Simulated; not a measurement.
# O8P2In2, r2SCAN: a self-consistent calculation at fixed positions

Program: an electronic-structure code (development build), plane waves with its own PAW datasets. The cell is strained, with displaced atoms. It was generated, and needn't be a real material.

## Input

Lengths are in Å, energies in eV and positions fractional. Keys for the starting density, mixing and convergence are left out.

```yaml
crystal:
  lattice:
    - [2.645912, 3.94976, -0.0808]
    - [2.682315, -3.974371, -0.046443]
    - [0.162217, 0.029613, -6.705425]
  atoms:
    - { symbol: O, position: [0.699429, 0.764472, 0.749948] }
    - { symbol: O, position: [0.286616, 0.233927, 0.250567] }
    - { symbol: O, position: [0.762536, 0.716843, 0.247226] }
    - { symbol: O, position: [0.227096, 0.280599, 0.755012] }
    - { symbol: P, position: [0.362964, 0.645741, 0.748327] }
    - { symbol: P, position: [0.648201, 0.37042, 0.249475] }
    - { symbol: In, position: [0.997852, 0.007248, 0.996444] }
    - { symbol: In, position: [0.993989, 0.002538, 0.497272] }
    - { symbol: O, position: [0.244231, 0.755161, 0.934709] }
    - { symbol: O, position: [0.763968, 0.248287, 0.43815] }
    - { symbol: O, position: [0.759501, 0.251531, 0.064331] }
    - { symbol: O, position: [0.248729, 0.751592, 0.56635] }
kpoints:
  mp_grid: { grid: [4, 4, 3], shift: [0.0, 0.0, 0.0] }
magnetization:
  spin_polarized: false
scf:
  occupations: { method: tetrahedron }
  lower_state_search: "off"
hamiltonian:
  pseudopotentials: { kind: paw }
  xc: r2scan
basis:
  ecutwfc: 500
```

## Result

- Free energy: -17295.8702 eV per cell, -1441.3225 eV per atom (its zero depends on the PAW datasets)
- Valence electrons: 84
- k-points at the start of the run: 26
- Spin: not polarised

Electrons near each atom are the smooth valence density's integral over a sphere (radii in Å: O 0.95, P 1.39, In 1.40). The spheres may overlap, only waves up to 11 Å⁻¹ are summed, and the values aren't ionic charges.

| Atom | Electrons |
|---|---|
| O 1 | 6.03 |
| O 2 | 5.92 |
| O 3 | 5.96 |
| O 4 | 5.91 |
| P 5 | 9.86 |
| P 6 | 9.24 |
| In 7 | 11.79 |
| In 8 | 11.75 |
| O 9 | 5.98 |
| O 10 | 5.95 |
| O 11 | 5.99 |
| O 12 | 5.99 |

Long-wave Fourier components of the smooth valence density, as the integral over the cell of the density times exp(-iG·r), in electrons:

| h k l | d, Å | Re | Im |
|---|---|---|---|
| 0 0 1 | 6.699 | 0.22 | 0.26 |
| 0 1 0 | 4.438 | 14.8 | -0.43 |
| 1 0 0 | 4.399 | 15.0 | 0.42 |
| 1 -1 0 | 3.962 | 15.5 | 1.95 |
| 0 1 1 | 3.761 | -11.5 | 0.03 |
| 1 0 1 | 3.755 | 11.8 | -0.66 |
| 0 1 -1 | 3.642 | 11.2 | -0.59 |
| 1 0 -1 | 3.604 | -11.3 | 0.09 |
| 1 -1 1 | 3.424 | -9.43 | -0.80 |
| 1 -1 -1 | 3.397 | 9.78 | -0.02 |
| 0 0 2 | 3.350 | 6.61 | 0.60 |
| 1 0 2 | 2.725 | 17.7 | 1.31 |
| 0 1 2 | 2.720 | 16.7 | -0.05 |
| 1 1 0 | 2.662 | 15.8 | -1.64 |

This state isn't known to be the ground state.
